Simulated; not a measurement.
# Se4HgIn2, r2SCAN: a self-consistent calculation at fixed positions

Program: an electronic-structure code (development build), plane waves with its own PAW datasets. The cell is a known structure type with other elements put in, at an estimated volume, with no exact symmetry. It was generated, and needn't be a real material.

## Input

Lengths are in Å, energies in eV and positions fractional. Keys for the starting density, mixing and convergence are left out.

```yaml
crystal:
  lattice:
    - [0.27255263, 5.71980101, 0.15761341]
    - [5.60294215, 0.27255263, 0.00587695]
    - [2.93173189, 2.83484467, -5.72701241]
  atoms:
    - { symbol: Se, position: [0.368968, 0.384036, 0.707875] }
    - { symbol: Se, position: [0.557933, 0.048886, 0.295461] }
    - { symbol: Se, position: [0.846183, 0.852791, 0.722034] }
    - { symbol: Se, position: [0.167515, 0.601016, 0.223413] }
    - { symbol: Hg, position: [0.034369, 0.996275, 0.051989] }
    - { symbol: In, position: [0.719606, 0.250171, 0.492651] }
    - { symbol: In, position: [0.515204, 0.520667, 0.974642] }
kpoints:
  mp_grid: { grid: [4, 4, 3], shift: [0.5, 0.5, 0.5] }
magnetization:
  spin_polarized: false
scf:
  occupations: { method: fermi_dirac, width: 0.0155 }
  lower_state_search: "off"
hamiltonian:
  pseudopotentials: { kind: paw }
  xc: r2scan
basis:
  ecutwfc: 500
```

## Result

- Free energy: -46964.6434 eV per cell, -6709.2348 eV per atom (its zero depends on the PAW datasets)
- Energy extrapolated to zero smearing: -46964.6434 eV per cell
- Valence electrons: 110
- k-points at the start of the run: 24
- Spin: not polarised

Electrons near each atom are the smooth valence density's integral over a sphere (radii in Å: Se 1.40, Hg 1.40, In 1.40). The spheres may overlap, only waves up to 11 Å⁻¹ are summed, and the values aren't ionic charges.

| Atom | Electrons |
|---|---|
| Se 1 | 15.26 |
| Se 2 | 15.04 |
| Se 3 | 15.32 |
| Se 4 | 15.53 |
| Hg 5 | 18.78 |
| In 6 | 11.74 |
| In 7 | 11.81 |

Long-wave Fourier components of the smooth valence density, as the integral over the cell of the density times exp(-iG·r), in electrons:

| h k l | d, Å | Re | Im |
|---|---|---|---|
| 0 0 1 | 5.802 | 8.39 | -4.17 |
| 1 0 0 | 5.227 | -3.63 | 1.75 |
| 0 1 1 | 5.035 | 2.83 | 4.57 |
| 0 1 0 | 5.028 | 6.49 | -2.64 |
| 1 0 1 | 5.003 | 3.64 | -17.5 |
| 1 1 1 | 4.193 | 13.1 | -11.8 |
| 1 -1 0 | 3.808 | 15.4 | 2.58 |
| 1 1 0 | 3.463 | 18.6 | 39.7 |
| 1 1 2 | 3.337 | 44.2 | -48.7 |
| 1 0 -1 | 3.285 | 18.7 | -10.3 |
| 1 -1 -1 | 3.241 | 21.8 | -42.0 |
| 0 1 2 | 3.183 | 7.30 | -11.6 |
| 0 1 -1 | 3.177 | -0.03 | 19.8 |
| 1 -1 1 | 3.129 | 26.3 | 39.3 |

This state isn't known to be the ground state.
